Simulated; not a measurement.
# As2Li6, PBE0: a self-consistent calculation at fixed positions

Program: an electronic-structure code (development build), plane waves with its own PAW datasets. The cell is strained, with displaced atoms. It was generated, and needn't be a real material.

## Input

Lengths are in Å, energies in eV and positions fractional. Keys for the starting density, mixing and convergence are left out.

```yaml
crystal:
  lattice:
    - [2.19924, 3.810378, 0.005592]
    - [-2.210977, 3.817154, 0.01246]
    - [-0.012227, 0.018554, 7.806307]
  atoms:
    - { symbol: As, position: [0.319211, 0.351069, 0.256524] }
    - { symbol: As, position: [0.665882, 0.682728, 0.763045] }
    - { symbol: Li, position: [0.00828, 0.015738, 0.256836] }
    - { symbol: Li, position: [0.990448, 0.996232, 0.756291] }
    - { symbol: Li, position: [0.338314, 0.31487, 0.599435] }
    - { symbol: Li, position: [0.696057, 0.636325, 0.103705] }
    - { symbol: Li, position: [0.344327, 0.358124, 0.89131] }
    - { symbol: Li, position: [0.687115, 0.661673, 0.398044] }
kpoints:
  mp_grid: { grid: [3, 3, 2], shift: [0, 0, 0] }
magnetization:
  spin_polarized: false
scf:
  occupations: { method: fermi_dirac }
hamiltonian:
  pseudopotentials: { kind: paw }
  xc: pbe0
basis:
  ecutwfc: 420
```

## Result

The hybrid ran on the mesh above. Its free energy and density were then corrected to a 5×5×3 mesh, by adding the change that a PBE run showed between the two meshes.

- Free energy: -10949.1108 eV per cell, -1368.6389 eV per atom (its zero depends on the PAW datasets)
- Valence electrons: 48
- k-points at the start of the run: 10
- Spin: not polarised

Electrons near each atom are the smooth valence density's integral over a sphere (radii in Å: As 1.40, Li 1.40). The spheres may overlap, only waves up to 11 Å⁻¹ are summed, and the values aren't ionic charges.

| Atom | Electrons |
|---|---|
| As 1 | 14.14 |
| As 2 | 14.14 |
| Li 3 | 2.86 |
| Li 4 | 2.86 |
| Li 5 | 2.68 |
| Li 6 | 2.72 |
| Li 7 | 2.72 |
| Li 8 | 2.69 |

Long-wave Fourier components of the smooth valence density, as its integral over the cell times exp(-iG·r), in electrons:

| h k l | d, Å | Re | Im |
|---|---|---|---|
| 0 0 1 | 7.806 | 0.46 | -0.01 |
| 0 0 2 | 3.903 | -25.5 | 3.32 |
| 0 1 0 | 3.823 | -12.2 | 0.92 |
| 1 1 0 | 3.814 | -12.4 | 0.80 |
| 1 0 0 | 3.813 | -10.4 | -0.12 |
| 0 1 1 | 3.440 | -15.8 | 3.53 |
| 1 1 1 | 3.433 | 14.3 | -1.87 |
| 0 1 -1 | 3.426 | 14.5 | -0.89 |
| 1 0 -1 | 3.426 | 15.2 | 2.67 |
| 1 0 1 | 3.426 | -15.6 | -0.06 |
| 1 1 -1 | 3.420 | -13.6 | -0.23 |
| 0 1 2 | 2.738 | 3.72 | -1.79 |
| 1 1 2 | 2.734 | 5.64 | -1.23 |
| 1 0 -2 | 2.728 | 4.80 | 1.57 |

This state isn't known to be the ground state.
